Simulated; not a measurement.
# Pd4Lu4Na2, PBE: a self-consistent calculation at fixed positions

Program: an electronic-structure code (development build), plane waves with its own PAW datasets. The cell is a known structure type with other elements put in, at an estimated volume. It was generated, and needn't be a real material.

## Input

Lengths are in Å, energies in eV and positions fractional. Keys for the starting density, mixing and convergence are left out.

```yaml
crystal:
  lattice:
    - [7.501181, 0.0, 0.0]
    - [0.0, 7.501181, 0.0]
    - [0.0, 0.0, 3.471137]
  atoms:
    - { symbol: Pd, position: [0.3717, 0.8717, 0.0] }
    - { symbol: Pd, position: [0.1283, 0.3717, 0.0] }
    - { symbol: Pd, position: [0.6283, 0.1283, 0.0] }
    - { symbol: Pd, position: [0.8717, 0.6283, 0.0] }
    - { symbol: Lu, position: [0.1684, 0.6684, 0.5] }
    - { symbol: Lu, position: [0.3316, 0.1684, 0.5] }
    - { symbol: Lu, position: [0.8316, 0.3316, 0.5] }
    - { symbol: Lu, position: [0.6684, 0.8316, 0.5] }
    - { symbol: Na, position: [0.0, 0.0, 0.0] }
    - { symbol: Na, position: [0.5, 0.5, 0.0] }
kpoints:
  mp_grid: { grid: [3, 3, 5], shift: [0.5, 0.5, 0.5] }
magnetization:
  spin_polarized: false
scf:
  occupations: { method: cold, width: 0.0318 }
  lower_state_search: "off"
hamiltonian:
  pseudopotentials: { kind: paw }
  xc: pbe
basis:
  ecutwfc: 420
```

## Result

- Free energy: -89798.8769 eV per cell, -8979.8877 eV per atom (its zero depends on the PAW datasets)
- Energy extrapolated to zero smearing: -89798.8760 eV per cell
- Valence electrons: 190
- k-points at the start of the run: 9
- Spin: not polarised

Electrons near each atom are the smooth valence density's integral over a sphere (radii in Å: Pd 1.40, Lu 1.40, Na 1.40). The spheres may overlap, only waves up to 11 Å⁻¹ are summed, and the values aren't ionic charges.

| Atom | Electrons |
|---|---|
| Pd 1 | 17.51 |
| Pd 2 | 17.51 |
| Pd 3 | 17.51 |
| Pd 4 | 17.51 |
| Lu 5 | 23.00 |
| Lu 6 | 23.00 |
| Lu 7 | 23.00 |
| Lu 8 | 23.00 |
| Na 9 | 8.55 |
| Na 10 | 8.55 |

Long-wave Fourier components of the smooth valence density, as its integral over the cell times exp(-iG·r), in electrons:

| h k l | d, Å | Re | Im |
|---|---|---|---|
| 1 1 0 | 5.304 | -34.8 | 0.00 |
| 1 -1 0 | 5.304 | -34.8 | 0.00 |
| 0 2 0 | 3.751 | -27.8 | 0.00 |
| 2 0 0 | 3.751 | -27.8 | 0.00 |
| 0 0 1 | 3.471 | -8.16 | 0.00 |
| 1 2 0 | 3.355 | -17.8 | 0.00 |
| 1 -2 0 | 3.355 | 17.8 | 0.00 |
| 2 1 0 | 3.355 | 17.8 | 0.00 |
| 2 -1 0 | 3.355 | -17.8 | 0.00 |
| 1 1 1 | 2.905 | 7.79 | 0.00 |
| 1 1 -1 | 2.905 | 7.79 | 0.00 |
| 1 -1 1 | 2.905 | 7.79 | 0.00 |
| 1 -1 -1 | 2.905 | 7.79 | 0.00 |
| 2 2 0 | 2.652 | 29.8 | 0.00 |

This state isn't known to be the ground state.
